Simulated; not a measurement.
# Sm3ClN, PBE: a self-consistent calculation at fixed positions

Program: an electronic-structure code (development build), plane waves with its own PAW datasets. The cell is a known structure type with other elements put in, at an estimated volume. It was generated, and needn't be a real material.

## Input

Lengths are in Å, energies in eV and positions fractional. Keys for the starting density, mixing and convergence are left out.

```yaml
crystal:
  lattice:
    - [4.955623, 0.0, 0.0]
    - [0.0, 4.955623, 0.0]
    - [0.0, 0.0, 4.955623]
  atoms:
    - { symbol: Sm, position: [0.5, 0.5, 0.0] }
    - { symbol: Sm, position: [0.0, 0.5, 0.5] }
    - { symbol: Sm, position: [0.5, 0.0, 0.5] }
    - { symbol: Cl, position: [0.0, 0.0, 0.0] }
    - { symbol: "N", position: [0.5, 0.5, 0.5] }
kpoints:
  mp_grid: { grid: [4, 4, 4], shift: [0.0, 0.0, 0.0] }
magnetization:
  spin_polarized: false
scf:
  occupations: { method: fermi_dirac }
  lower_state_search: "off"
hamiltonian:
  pseudopotentials: { kind: paw }
  xc: pbe
basis:
  ecutwfc: 420
```

## Result

- Free energy: -26187.6296 eV per cell, -5237.5259 eV per atom (its zero depends on the PAW datasets)
- Energy extrapolated to zero smearing: -26186.5374 eV per cell
- Valence electrons: 60
- k-points at the start of the run: 10
- Spin: not polarised

Electrons near each atom are the smooth valence density's integral over a sphere (radii in Å: Sm 1.40, Cl 1.28, N 1.02). The spheres may overlap, only waves up to 11 Å⁻¹ are summed, and the values aren't ionic charges.

| Atom | Electrons |
|---|---|
| Sm 1 | 13.81 |
| Sm 2 | 13.81 |
| Sm 3 | 13.81 |
| Cl 4 | 6.10 |
| N 5 | 4.78 |

Long-wave Fourier components of the smooth valence density, as its integral over the cell times exp(-iG·r), in electrons:

| h k l | d, Å | Re | Im |
|---|---|---|---|
| 0 0 1 | 4.956 | -11.4 | 0.00 |
| 0 1 0 | 4.956 | -11.4 | 0.00 |
| 1 0 0 | 4.956 | -11.4 | 0.00 |
| 0 1 1 | 3.504 | -1.79 | 0.00 |
| 0 1 -1 | 3.504 | -1.79 | 0.00 |
| 1 0 1 | 3.504 | -1.79 | 0.00 |
| 1 0 -1 | 3.504 | -1.79 | 0.00 |
| 1 1 0 | 3.504 | -1.79 | 0.00 |
| 1 -1 0 | 3.504 | -1.79 | 0.00 |
| 1 1 1 | 2.861 | 24.8 | 0.00 |
| 1 1 -1 | 2.861 | 24.8 | 0.00 |
| 1 -1 1 | 2.861 | 24.8 | 0.00 |
| 1 -1 -1 | 2.861 | 24.8 | 0.00 |
| 0 0 2 | 2.478 | 26.6 | 0.00 |

This state isn't known to be the ground state.
